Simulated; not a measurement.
# Ge2Li2Al2Ga4Se4, PBE: a self-consistent calculation at fixed positions

Program: an electronic-structure code (development build), plane waves with its own PAW datasets. The cell is a stack of two films. It was generated, and needn't be a real material.

## Input

Lengths are in Å, energies in eV and positions fractional. Keys for the starting density, mixing and convergence are left out.

```yaml
crystal:
  lattice:
    - [3.926692, -0.018167, -0.035001]
    - [-1.979079, 3.43937, 0.021209]
    - [-0.198663, 0.024306, 22.137052]
  atoms:
    - { symbol: Ge, position: [0.391662, 0.239538, 0.012232] }
    - { symbol: Ge, position: [0.623278, 0.919273, 0.197538] }
    - { symbol: Li, position: [0.756127, 0.98147, 0.059985] }
    - { symbol: Li, position: [0.066199, 0.653072, 0.225084] }
    - { symbol: Al, position: [0.432344, 0.268024, 0.162978] }
    - { symbol: Al, position: [0.65394, 0.948527, 0.326697] }
    - { symbol: Ga, position: [0.196717, 0.112888, 0.478963] }
    - { symbol: Ga, position: [0.489238, 0.805446, 0.784243] }
    - { symbol: Ga, position: [0.204141, 0.166515, 0.566387] }
    - { symbol: Ga, position: [0.440611, 0.730564, 0.874726] }
    - { symbol: Se, position: [0.105973, 0.078509, 0.735222] }
    - { symbol: Se, position: [0.543259, 0.827901, 0.433446] }
    - { symbol: Se, position: [0.152799, 0.050545, 0.937348] }
    - { symbol: Se, position: [0.465094, 0.719507, 0.625868] }
kpoints:
  mp_grid: { grid: [5, 5, 1], shift: [0.0, 0.5, 0.5] }
magnetization:
  spin_polarized: false
scf:
  occupations: { method: gaussian, width: 0.0192 }
  lower_state_search: "off"
hamiltonian:
  pseudopotentials: { kind: paw }
  xc: pbe
total_charge: 1
basis:
  ecutwfc: 420
```

## Result

- Free energy: -47082.7738 eV per cell, -3363.0553 eV per atom (its zero depends on the PAW datasets)
- Energy extrapolated to zero smearing: -47082.7726 eV per cell
- Valence electrons: 155
- k-points at the start of the run: 13
- Spin: not polarised

Electrons near each atom are the smooth valence density's integral over a sphere (radii in Å: Ge 1.40, Li 1.40, Al 1.40, Ga 1.40, Se 1.40). The spheres may overlap, only waves up to 11 Å⁻¹ are summed, and the values aren't ionic charges.

| Atom | Electrons |
|---|---|
| Ge 1 | 13.73 |
| Ge 2 | 13.40 |
| Li 3 | 2.79 |
| Li 4 | 3.43 |
| Al 5 | 2.43 |
| Al 6 | 1.73 |
| Ga 7 | 12.53 |
| Ga 8 | 12.38 |
| Ga 9 | 12.40 |
| Ga 10 | 12.23 |
| Se 11 | 14.97 |
| Se 12 | 15.16 |
| Se 13 | 15.66 |
| Se 14 | 14.88 |

Long-wave Fourier components of the smooth valence density, as its integral over the cell times exp(-iG·r), in electrons:

| h k l | d, Å | Re | Im |
|---|---|---|---|
| 0 0 1 | 22.134 | -3.47 | 28.7 |
| 0 0 2 | 11.067 | 14.2 | 2.40 |
| 0 0 3 | 7.378 | -13.1 | 5.63 |
| 0 0 4 | 5.534 | 17.6 | 26.0 |
| 0 0 5 | 4.427 | 26.3 | -1.83 |
| 0 0 6 | 3.689 | -18.7 | 4.50 |
| 0 1 0 | 3.430 | 50.4 | 12.8 |
| 1 -1 0 | 3.421 | 31.3 | 27.8 |
| 1 0 0 | 3.394 | -34.1 | -36.6 |
| 0 1 1 | 3.391 | -5.97 | -1.24 |
| 1 -1 -1 | 3.389 | 1.39 | -30.7 |
| 0 1 -1 | 3.389 | 3.94 | -11.8 |
| 1 -1 1 | 3.373 | -9.52 | 3.14 |
| 1 0 -1 | 3.362 | -26.7 | 2.83 |

This state isn't known to be the ground state.
